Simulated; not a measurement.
# O2RbSm, PBE: a self-consistent calculation at fixed positions

Program: an electronic-structure code (development build), plane waves with its own PAW datasets. The cell is disordered. It was generated, and needn't be a real material.

## Input

Lengths are in Å, energies in eV and positions fractional. Keys for the starting density, mixing and convergence are left out.

```yaml
crystal:
  lattice:
    - [3.734536, 0.409101, 0.032072]
    - [-0.055033, 4.894076, 0.975539]
    - [0.463061, 0.514278, 4.182146]
  atoms:
    - { symbol: O, position: [0.831353, 0.489104, 0.343516] }
    - { symbol: O, position: [0.829494, 0.470745, 0.721112] }
    - { symbol: Rb, position: [0.390475, 0.235235, 0.181367] }
    - { symbol: Sm, position: [0.990555, 0.856158, 0.862082] }
kpoints:
  mp_grid: { grid: [5, 4, 5], shift: [0.0, 0.0, 0.0] }
magnetization:
  spin_polarized: false
scf:
  occupations: { method: fermi_dirac }
  lower_state_search: "off"
hamiltonian:
  pseudopotentials: { kind: paw }
  xc: pbe
basis:
  ecutwfc: 420
```

## Result

- Free energy: -12639.3100 eV per cell, -3159.8275 eV per atom (its zero depends on the PAW datasets)
- Energy extrapolated to zero smearing: -12638.9181 eV per cell
- Valence electrons: 37
- k-points at the start of the run: 51
- Spin: not polarised

Electrons near each atom are the smooth valence density's integral over a sphere (radii in Å: O 0.95, Rb 1.40, Sm 1.40). The spheres may overlap, only waves up to 11 Å⁻¹ are summed, and the values aren't ionic charges.

| Atom | Electrons |
|---|---|
| O 1 | 5.60 |
| O 2 | 5.58 |
| Rb 3 | 7.67 |
| Sm 4 | 13.84 |

Long-wave Fourier components of the smooth valence density, as its integral over the cell times exp(-iG·r), in electrons:

| h k l | d, Å | Re | Im |
|---|---|---|---|
| 0 1 0 | 4.735 | -2.63 | 1.83 |
| 0 0 1 | 4.007 | 5.82 | 4.04 |
| 1 0 0 | 3.718 | 11.0 | 5.96 |
| 0 1 1 | 3.650 | -2.37 | 7.27 |
| 1 1 0 | 3.014 | -1.28 | 1.88 |
| 1 0 1 | 2.881 | -0.56 | 5.97 |
| 1 -1 0 | 2.842 | 2.66 | -16.2 |
| 1 1 1 | 2.813 | 1.18 | 14.4 |
| 0 1 -1 | 2.685 | 13.6 | -0.12 |
| 1 0 -1 | 2.592 | 5.20 | -11.3 |
| 1 -1 -1 | 2.437 | 3.23 | -3.63 |
| 0 2 1 | 2.377 | -11.2 | 5.28 |
| 0 2 0 | 2.368 | 2.65 | 7.79 |
| 1 -1 1 | 2.215 | 6.34 | -0.54 |

This state isn't known to be the ground state.
